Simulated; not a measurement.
# SrTiO3, PBE: a self-consistent calculation at fixed positions

Program: an electronic-structure code (development build), plane waves with its own PAW datasets. The cell is a known structure type with other elements put in, then strained and with its atoms displaced. It was generated, and needn't be a real material.

## Input

Lengths are in Å, energies in eV and positions fractional. Keys for the starting density, mixing and convergence are left out.

```yaml
crystal:
  lattice:
    - [3.941094, -0.000128, 0.033229]
    - [-0.000128, 3.946389, -0.034099]
    - [0.03338, -0.034254, 3.979944]
  atoms:
    - { symbol: Sr, position: [0.980723, 0.035947, 0.008728] }
    - { symbol: Ti, position: [0.479731, 0.511891, 0.498084] }
    - { symbol: O, position: [0.507002, 0.456737, 0.012677] }
    - { symbol: O, position: [0.508318, 0.99172, 0.501501] }
    - { symbol: O, position: [0.049889, 0.494693, 0.503043] }
kpoints:
  mp_grid: { grid: [5, 5, 5], shift: [0.5, 0.0, 0.5] }
magnetization:
  spin_polarized: false
scf:
  occupations: { method: fermi_dirac }
  lower_state_search: "off"
hamiltonian:
  pseudopotentials: { kind: paw }
  xc: pbe
basis:
  ecutwfc: 420
```

## Result

- Free energy: -7754.1454 eV per cell, -1550.8291 eV per atom (its zero depends on the PAW datasets)
- Energy extrapolated to zero smearing: -7754.1454 eV per cell
- Valence electrons: 40
- k-points at the start of the run: 63
- Spin: not polarised

Electrons near each atom are the smooth valence density's integral over a sphere (radii in Å: Sr 1.40, Ti 1.40, O 0.95). The spheres may overlap, only waves up to 11 Å⁻¹ are summed, and the values aren't ionic charges.

| Atom | Electrons |
|---|---|
| Sr 1 | 8.06 |
| Ti 2 | 12.36 |
| O 3 | 5.72 |
| O 4 | 5.72 |
| O 5 | 5.80 |

Long-wave Fourier components of the smooth valence density, as its integral over the cell times exp(-iG·r), in electrons:

| h k l | d, Å | Re | Im |
|---|---|---|---|
| 0 0 1 | 3.979 | -7.67 | -0.72 |
| 0 1 0 | 3.946 | -7.58 | -2.03 |
| 1 0 0 | 3.941 | -7.93 | -1.47 |
| 0 1 -1 | 2.826 | 6.97 | -2.91 |
| 1 0 1 | 2.824 | 6.99 | 2.98 |
| 1 1 0 | 2.789 | 6.73 | 2.10 |
| 1 -1 0 | 2.788 | 6.38 | 3.43 |
| 0 1 1 | 2.778 | 6.56 | -2.56 |
| 1 0 -1 | 2.777 | 6.73 | 2.45 |
| 1 -1 1 | 2.310 | 7.84 | -3.48 |
| 1 1 -1 | 2.284 | 7.97 | -0.20 |
| 1 1 1 | 2.283 | 8.03 | -1.45 |
| 1 -1 -1 | 2.258 | 7.67 | -2.22 |
| 0 0 2 | 1.990 | 16.1 | -0.80 |

This state isn't known to be the ground state.
